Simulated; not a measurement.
# Tl3Er3Mg3, PBE: a self-consistent calculation at fixed positions

Program: an electronic-structure code (development build), plane waves with its own PAW datasets. The cell is a known structure type with other elements put in, at an estimated volume. It was generated, and needn't be a real material.

## Input

Lengths are in Å, energies in eV and positions fractional. Keys for the starting density, mixing and convergence are left out.

```yaml
crystal:
  lattice:
    - [3.75789391, 6.50886251, 0.0]
    - [-3.75789391, 6.50886251, 0.0]
    - [0.0, 0.0, 4.60511005]
  atoms:
    - { symbol: Tl, position: [0.3333, 0.3334, 0.5] }
    - { symbol: Tl, position: [0.6667, 0.6666, 0.5] }
    - { symbol: Er, position: [0.5712, 0.4288, 0.0], spin: 3.0 }
    - { symbol: Er, position: [0.4288, 0.0, 0.0], spin: -3.0 }
    - { symbol: Er, position: [0.0, 0.5712, 0.0], spin: 3.0 }
    - { symbol: Tl, position: [0.0, 0.0, 0.0] }
    - { symbol: Mg, position: [0.2442, 0.7558, 0.5] }
    - { symbol: Mg, position: [0.7558, 0.0, 0.5] }
    - { symbol: Mg, position: [0.0, 0.2442, 0.5] }
kpoints:
  mp_grid: { grid: [3, 3, 4], shift: [0.0, 0.0, 0.5] }
magnetization:
  spin_polarized: true
scf:
  occupations: { method: gaussian, width: 0.0225 }
hamiltonian:
  pseudopotentials: { kind: paw }
  xc: pbe
basis:
  ecutwfc: 420
```

## Result

- Free energy: -76368.2830 eV per cell, -8485.3648 eV per atom (its zero depends on the PAW datasets)
- Energy extrapolated to zero smearing: -76368.2790 eV per cell
- Valence electrons: 135
- k-points at the start of the run: 18 (the crystal's symmetry wasn't imposed)
- Spin: collinear
- Total spin moment of the cell: about 2.6 μB

Electrons near each atom are the smooth valence density's integral over a sphere (radii in Å: Tl 1.40, Er 1.40, Mg 1.40). The spheres may overlap, only waves up to 11 Å⁻¹ are summed, and the values aren't ionic charges. The spin moments are the program's own, from other spheres that don't overlap.

| Atom | Electrons | Spin moment, μB |
|---|---|---|
| Tl 1 | 11.53 | 0.00 |
| Tl 2 | 11.53 | 0.00 |
| Er 3 | 19.86 | 2.55 |
| Er 4 | 19.86 | -2.54 |
| Er 5 | 19.86 | 2.55 |
| Tl 6 | 11.50 | 0.00 |
| Mg 7 | 8.98 | 0.00 |
| Mg 8 | 8.98 | 0.00 |
| Mg 9 | 8.98 | 0.00 |

Long-wave Fourier components of the smooth valence density, as its integral over the cell times exp(-iG·r), in electrons:

| h k l | d, Å | Re | Im |
|---|---|---|---|
| 0 1 0 | 6.509 | -6.14 | 0.00 |
| 1 0 0 | 6.509 | -6.13 | 0.00 |
| 1 1 0 | 6.509 | -6.13 | 0.00 |
| 0 0 1 | 4.605 | 18.8 | 0.00 |
| 0 1 1 | 3.759 | -4.43 | 0.00 |
| 0 1 -1 | 3.759 | -4.42 | 0.01 |
| 1 0 1 | 3.759 | -4.43 | 0.00 |
| 1 0 -1 | 3.759 | -4.44 | 0.00 |
| 1 1 1 | 3.759 | -4.43 | 0.00 |
| 1 1 -1 | 3.759 | -4.44 | 0.00 |
| 1 -1 0 | 3.758 | -0.74 | -12.0 |
| 1 2 0 | 3.758 | -0.75 | -12.0 |
| 2 1 0 | 3.758 | -0.73 | 12.0 |
| 0 2 0 | 3.254 | 26.9 | -0.01 |

This state isn't known to be the ground state. An open f shell has many self-consistent states, and a run often ends in a higher one.
